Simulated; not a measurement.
# Au4Sr2C8, PBE: a self-consistent calculation at fixed positions

Program: an electronic-structure code (development build), plane waves with its own PAW datasets. The cell is a known structure type with other elements put in, then strained and with its atoms displaced. It was generated, and needn't be a real material.

## Input

Lengths are in Å, energies in eV and positions fractional. Keys for the starting density, mixing and convergence are left out.

```yaml
crystal:
  lattice:
    - [-2.72576, 3.876833, 0.084948]
    - [2.561711, 0.088698, 9.557857]
    - [2.773167, 3.911676, -0.027083]
  atoms:
    - { symbol: Au, position: [0.28783, 0.575161, 0.957194] }
    - { symbol: Au, position: [0.961755, 0.92427, 0.282549] }
    - { symbol: Au, position: [0.710234, 0.424371, 0.04088] }
    - { symbol: Au, position: [0.043233, 0.075775, 0.708516] }
    - { symbol: Sr, position: [0.117412, 0.244657, 0.119542] }
    - { symbol: Sr, position: [0.866983, 0.750028, 0.875156] }
    - { symbol: C, position: [0.118918, 0.594412, 0.400053] }
    - { symbol: C, position: [0.485861, 0.596384, 0.503532] }
    - { symbol: C, position: [0.500719, 0.902297, 0.478247] }
    - { symbol: C, position: [0.401088, 0.907436, 0.11475] }
    - { symbol: C, position: [0.87663, 0.40425, 0.612529] }
    - { symbol: C, position: [0.534456, 0.405717, 0.496457] }
    - { symbol: C, position: [0.488596, 0.089593, 0.524014] }
    - { symbol: C, position: [0.601404, 0.092697, 0.887167] }
kpoints:
  mp_grid: { grid: [4, 2, 4], shift: [0.0, 0.5, 0.5] }
magnetization:
  spin_polarized: false
scf:
  occupations: { method: fermi_dirac }
  lower_state_search: "off"
hamiltonian:
  pseudopotentials: { kind: paw }
  xc: pbe
basis:
  ecutwfc: 420
```

## Result

- Free energy: -61668.9359 eV per cell, -4404.9240 eV per atom (its zero depends on the PAW datasets)
- Energy extrapolated to zero smearing: -61668.8325 eV per cell
- Valence electrons: 128
- k-points at the start of the run: 16
- Spin: not polarised

Electrons near each atom are the smooth valence density's integral over a sphere (radii in Å: Au 1.40, Sr 1.40, C 1.06). The spheres may overlap, only waves up to 11 Å⁻¹ are summed, and the values aren't ionic charges.

| Atom | Electrons |
|---|---|
| Au 1 | 18.23 |
| Au 2 | 18.26 |
| Au 3 | 18.28 |
| Au 4 | 18.31 |
| Sr 5 | 8.16 |
| Sr 6 | 8.16 |
| C 7 | 3.41 |
| C 8 | 3.45 |
| C 9 | 3.46 |
| C 10 | 3.48 |
| C 11 | 3.49 |
| C 12 | 3.48 |
| C 13 | 3.50 |
| C 14 | 3.46 |

Long-wave Fourier components of the smooth valence density, as its integral over the cell times exp(-iG·r), in electrons:

| h k l | d, Å | Re | Im |
|---|---|---|---|
| 0 1 0 | 9.607 | 0.38 | 0.13 |
| 0 2 0 | 4.804 | 31.6 | -0.32 |
| 0 0 1 | 4.421 | 19.1 | 0.35 |
| 1 0 0 | 4.387 | 18.3 | 0.24 |
| 0 1 1 | 4.374 | -18.3 | -0.69 |
| 1 -1 0 | 4.308 | 19.0 | -0.48 |
| 1 0 1 | 3.894 | 1.36 | 0.04 |
| 1 1 0 | 3.735 | 27.5 | -1.35 |
| 0 1 -1 | 3.734 | -27.1 | 0.49 |
| 0 2 1 | 3.650 | 27.3 | 0.32 |
| 1 1 1 | 3.628 | 12.4 | -0.09 |
| 1 -2 0 | 3.593 | 27.5 | -0.24 |
| 1 -1 1 | 3.590 | -12.1 | 0.40 |
| 0 3 0 | 3.202 | -0.31 | -0.14 |

This state isn't known to be the ground state.
